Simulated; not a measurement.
# Tl4O6C2, a composed functional: a self-consistent calculation at fixed positions

Program: an electronic-structure code (development build), plane waves with its own PAW datasets. The cell is disordered. It was generated, and needn't be a real material. It carries a charge of +2 e.

## Input

Lengths are in Å, energies in eV and positions fractional. Keys for the starting density, mixing and convergence are left out.

```yaml
crystal:
  lattice:
    - [4.946801, -1.049185, 0.645582]
    - [-0.237727, 6.49932, 0.299764]
    - [-0.528146, -0.047927, 6.549071]
  atoms:
    - { symbol: Tl, position: [0.262825, 0.363764, 0.308908] }
    - { symbol: Tl, position: [0.325432, 0.870995, 0.115196] }
    - { symbol: Tl, position: [0.956198, 0.091037, 0.822837] }
    - { symbol: Tl, position: [0.094003, 0.670969, 0.639204] }
    - { symbol: O, position: [0.431701, 0.345548, 0.684134] }
    - { symbol: O, position: [0.462749, 0.032668, 0.677374] }
    - { symbol: O, position: [0.401717, 0.537875, 0.922388] }
    - { symbol: O, position: [0.767157, 0.373797, 0.281035] }
    - { symbol: O, position: [0.98538, 0.460834, 0.000591] }
    - { symbol: O, position: [0.674862, 0.876247, 0.475541] }
    - { symbol: C, position: [0.783697, 0.745861, 0.191821] }
    - { symbol: C, position: [0.577218, 0.276533, 0.991462] }
kpoints:
  mp_grid: { grid: [4, 3, 3], shift: [0.0, 0.0, 0.0] }
magnetization:
  spin_polarized: false
scf:
  occupations: { method: fermi_dirac, width: 0.0104 }
  lower_state_search: "off"
hamiltonian:
  pseudopotentials: { kind: paw }
  xc: { exchange: { b88: 0.56, rpw86: 0.44 }, correlation: lyp }
total_charge: 2
basis:
  ecutwfc: 420
```

## Result

- Free energy: -49876.1267 eV per cell, -4156.3439 eV per atom (its zero depends on the PAW datasets)
- Energy extrapolated to zero smearing: -49876.1252 eV per cell
- Valence electrons: 94
- k-points at the start of the run: 19
- Spin: not polarised

Electrons near each atom are the smooth valence density's integral over a sphere (radii in Å: Tl 1.40, O 0.95, C 1.06). The spheres may overlap, only waves up to 11 Å⁻¹ are summed, and the values aren't ionic charges.

| Atom | Electrons |
|---|---|
| Tl 1 | 11.00 |
| Tl 2 | 11.04 |
| Tl 3 | 11.03 |
| Tl 4 | 11.00 |
| O 5 | 5.18 |
| O 6 | 5.20 |
| O 7 | 5.23 |
| O 8 | 5.21 |
| O 9 | 5.23 |
| O 10 | 5.18 |
| C 11 | 2.86 |
| C 12 | 2.89 |

Long-wave Fourier components of the smooth valence density, as the integral over the cell of the density times exp(-iG·r), in electrons:

| h k l | d, Å | Re | Im |
|---|---|---|---|
| 0 0 1 | 6.553 | 5.79 | 4.22 |
| 0 1 0 | 6.319 | -4.74 | -2.41 |
| 1 0 0 | 4.946 | -0.64 | -12.8 |
| 0 1 1 | 4.678 | -0.29 | 5.20 |
| 1 -1 0 | 4.440 | -6.06 | 3.68 |
| 0 1 -1 | 4.429 | -0.76 | -10.2 |
| 1 0 1 | 4.069 | 2.25 | 2.73 |
| 1 0 -1 | 3.836 | 1.05 | -7.37 |
| 1 -1 1 | 3.704 | -3.34 | 1.87 |
| 1 -1 -1 | 3.648 | -3.70 | 0.04 |
| 1 1 0 | 3.511 | -1.04 | 8.66 |
| 0 0 2 | 3.276 | -8.40 | -5.17 |
| 1 1 1 | 3.194 | 0.68 | -4.69 |
| 0 2 0 | 3.159 | 3.81 | 13.6 |

This state isn't known to be the ground state.
